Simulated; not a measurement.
# B3N6BrSr4, r2SCAN: a self-consistent calculation at fixed positions

Program: an electronic-structure code (development build), plane waves with its own PAW datasets. The cell is a known structure type with other elements put in, at an estimated volume. It was generated, and needn't be a real material.

## Input

Lengths are in Å, energies in eV and positions fractional. Keys for the starting density, mixing and convergence are left out.

```yaml
crystal:
  lattice:
    - [-3.829586, 3.829586, 3.829586]
    - [3.829586, -3.829586, 3.829586]
    - [3.829586, 3.829586, -3.829586]
  atoms:
    - { symbol: B, position: [0.0, 0.5, 0.5] }
    - { symbol: B, position: [0.5, 0.0, 0.5] }
    - { symbol: B, position: [0.5, 0.5, 0.0] }
    - { symbol: "N", position: [0.0, 0.325, 0.325] }
    - { symbol: "N", position: [0.325, 0.0, 0.325] }
    - { symbol: "N", position: [0.0, 0.675, 0.675] }
    - { symbol: "N", position: [0.675, 0.0, 0.675] }
    - { symbol: "N", position: [0.325, 0.325, 0.0] }
    - { symbol: "N", position: [0.675, 0.675, 0.0] }
    - { symbol: Br, position: [0.0, 0.0, 0.0] }
    - { symbol: Sr, position: [0.5, 0.5, 0.5] }
    - { symbol: Sr, position: [0.5, 0.0, 0.0] }
    - { symbol: Sr, position: [0.0, 0.0, 0.5] }
    - { symbol: Sr, position: [0.0, 0.5, 0.0] }
kpoints:
  mp_grid: { grid: [4, 4, 4], shift: [0.0, 0.0, 0.0] }
magnetization:
  spin_polarized: false
scf:
  occupations: { method: fermi_dirac }
  lower_state_search: "off"
hamiltonian:
  pseudopotentials: { kind: paw }
  xc: r2scan
basis:
  ecutwfc: 500
```

## Result

- Free energy: -19801.2917 eV per cell, -1414.3780 eV per atom (its zero depends on the PAW datasets)
- Energy extrapolated to zero smearing: -19801.1726 eV per cell
- Valence electrons: 86
- k-points at the start of the run: 8
- Spin: not polarised

Electrons near each atom are the smooth valence density's integral over a sphere (radii in Å: B 1.15, N 1.02, Br 1.40, Sr 1.40). The spheres may overlap, only waves up to 11 Å⁻¹ are summed, and the values aren't ionic charges.

| Atom | Electrons |
|---|---|
| B 1 | 4.41 |
| B 2 | 4.41 |
| B 3 | 4.41 |
| N 4 | 5.08 |
| N 5 | 5.08 |
| N 6 | 5.08 |
| N 7 | 5.08 |
| N 8 | 5.08 |
| N 9 | 5.08 |
| Br 10 | 6.04 |
| Sr 11 | 8.02 |
| Sr 12 | 8.02 |
| Sr 13 | 8.02 |
| Sr 14 | 8.02 |

Long-wave Fourier components of the smooth valence density, as its integral over the cell times exp(-iG·r), in electrons:

| h k l | d, Å | Re | Im |
|---|---|---|---|
| 0 0 1 | 5.416 | 3.97 | 0.00 |
| 0 1 0 | 5.416 | 3.97 | 0.00 |
| 0 1 -1 | 5.416 | 3.97 | 0.00 |
| 1 0 0 | 5.416 | 3.97 | 0.00 |
| 1 0 -1 | 5.416 | 3.97 | 0.00 |
| 1 -1 0 | 5.416 | 3.97 | 0.00 |
| 1 1 -1 | 3.830 | -2.75 | 0.00 |
| 1 -1 1 | 3.830 | -2.75 | 0.00 |
| 1 -1 -1 | 3.830 | -2.75 | 0.00 |
| 0 1 1 | 3.127 | -9.37 | 0.00 |
| 0 1 -2 | 3.127 | -9.37 | 0.00 |
| 0 2 -1 | 3.127 | -9.37 | 0.00 |
| 1 0 1 | 3.127 | -9.37 | 0.00 |
| 1 0 -2 | 3.127 | -9.37 | 0.00 |

This state isn't known to be the ground state.
